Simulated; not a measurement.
# Si2NdCo2, r2SCAN: a self-consistent calculation at fixed positions

Program: an electronic-structure code (development build), plane waves with its own PAW datasets. The cell is strained, with displaced atoms. It was generated, and needn't be a real material.

## Input

Lengths are in Å, energies in eV and positions fractional. Keys for the starting density, mixing and convergence are left out.

```yaml
crystal:
  lattice:
    - [0.043827, 4.051826, 0.032003]
    - [4.054832, 0.043827, 0.034995]
    - [2.005542, 2.007782, -4.961242]
  atoms:
    - { symbol: Si, position: [0.341633, 0.357886, 0.283005] }
    - { symbol: Si, position: [0.620683, 0.63385, 0.742708] }
    - { symbol: Nd, position: [0.045264, 0.033109, 0.940355] }
    - { symbol: Co, position: [0.749483, 0.235239, 0.540182] }
    - { symbol: Co, position: [0.244748, 0.741982, 0.496284] }
kpoints:
  mp_grid: { grid: [5, 5, 4], shift: [0.5, 0.5, 0.5] }
magnetization:
  spin_polarized: false
scf:
  occupations: { method: fermi_dirac }
  lower_state_search: standard
hamiltonian:
  pseudopotentials: { kind: paw }
  xc: r2scan
basis:
  ecutwfc: 500
```

## Result

- Free energy: -18886.4360 eV per cell, -3777.2872 eV per atom (its zero depends on the PAW datasets)
- Energy extrapolated to zero smearing: -18886.2364 eV per cell
- Valence electrons: 56
- k-points at the start of the run: 50
- Spin: not polarised

Electrons near each atom are the smooth valence density's integral over a sphere (radii in Å: Si 1.40, Nd 1.40, Co 1.39). The spheres may overlap, only waves up to 11 Å⁻¹ are summed, and the values aren't ionic charges.

| Atom | Electrons |
|---|---|
| Si 1 | 3.58 |
| Si 2 | 3.73 |
| Nd 3 | 11.54 |
| Co 4 | 17.01 |
| Co 5 | 16.94 |

Long-wave Fourier components of the smooth valence density, as its integral over the cell times exp(-iG·r), in electrons:

| h k l | d, Å | Re | Im |
|---|---|---|---|
| 0 0 1 | 4.994 | -20.9 | 7.29 |
| 0 1 0 | 3.779 | 6.46 | -1.75 |
| 1 0 0 | 3.774 | 6.14 | -2.64 |
| 0 1 1 | 3.734 | 9.06 | 1.37 |
| 1 0 1 | 3.733 | 1.57 | 1.05 |
| 1 1 1 | 2.897 | -16.6 | 0.03 |
| 1 -1 0 | 2.835 | -16.8 | 1.05 |
| 0 1 -1 | 2.595 | 1.85 | -3.48 |
| 1 0 -1 | 2.592 | 8.03 | -2.63 |
| 1 0 2 | 2.553 | 12.0 | 0.86 |
| 0 1 2 | 2.551 | -0.39 | 3.43 |
| 1 1 0 | 2.531 | 27.0 | -0.38 |
| 0 0 2 | 2.497 | 23.6 | -1.40 |
| 1 1 2 | 2.481 | 26.1 | -1.79 |

This state isn't known to be the ground state.
